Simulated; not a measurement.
# Tb2Pt4, BLYP: a self-consistent calculation at fixed positions

Program: an electronic-structure code (development build), plane waves with its own PAW datasets. The cell matches entry 1537898 of the Crystallography Open Database, at 1.034 times its volume per atom.

## Input

Lengths are in Å, energies in eV and positions fractional. Keys for the starting density, mixing and convergence are left out.

```yaml
crystal:
  lattice:
    - [0.0, 3.85164074, 3.85164074]
    - [3.85164074, 0.0, 3.85164074]
    - [3.85164074, 3.85164074, 0.0]
  atoms:
    - { symbol: Tb, position: [0.0, 0.0, 0.0] }
    - { symbol: Tb, position: [0.25, 0.25, 0.25] }
    - { symbol: Pt, position: [0.625, 0.625, 0.625] }
    - { symbol: Pt, position: [0.125, 0.625, 0.625] }
    - { symbol: Pt, position: [0.625, 0.625, 0.125] }
    - { symbol: Pt, position: [0.625, 0.125, 0.625] }
kpoints:
  mp_grid: { grid: [4, 4, 4], shift: [0.0, 0.0, 0.0] }
magnetization:
  spin_polarized: false
scf:
  occupations: { method: fermi_dirac }
  lower_state_search: "off"
hamiltonian:
  pseudopotentials: { kind: paw }
  xc: blyp
basis:
  ecutwfc: 420
```

## Result

- Free energy: -70123.8236 eV per cell, -11687.3039 eV per atom (its zero depends on the PAW datasets)
- Energy extrapolated to zero smearing: -70122.9689 eV per cell
- Valence electrons: 110
- k-points at the start of the run: 8
- Spin: not polarised

Electrons near each atom are the smooth valence density's integral over a sphere (radii in Å: Tb 1.40, Pt 1.40). The spheres may overlap, only waves up to 11 Å⁻¹ are summed, and the values aren't ionic charges.

| Atom | Electrons |
|---|---|
| Tb 1 | 16.93 |
| Tb 2 | 16.93 |
| Pt 3 | 17.11 |
| Pt 4 | 17.11 |
| Pt 5 | 17.11 |
| Pt 6 | 17.11 |

Long-wave Fourier components of the smooth valence density, as its integral over the cell times exp(-iG·r), in electrons:

| h k l | d, Å | Re | Im |
|---|---|---|---|
| 1 1 1 | 4.447 | -5.33 | -5.33 |
| 0 1 0 | 4.447 | -5.33 | 5.33 |
| 1 0 0 | 4.447 | -5.33 | 5.33 |
| 0 0 1 | 4.447 | -5.33 | 5.33 |
| 1 1 2 | 2.724 | 21.4 | 0.00 |
| 1 2 1 | 2.724 | 21.4 | 0.00 |
| 1 -1 0 | 2.724 | 21.4 | 0.00 |
| 2 1 1 | 2.724 | 21.4 | 0.00 |
| 0 1 -1 | 2.724 | 21.4 | 0.00 |
| 1 0 -1 | 2.724 | 21.4 | 0.00 |
| 0 1 2 | 2.323 | 20.7 | 20.7 |
| 0 2 1 | 2.323 | 20.7 | 20.7 |
| 1 0 2 | 2.323 | 20.7 | 20.7 |
| 1 2 0 | 2.323 | 20.7 | 20.7 |

A later search on this cell and these settings reached a state 34 meV per atom lower, so the state above isn't the ground state.
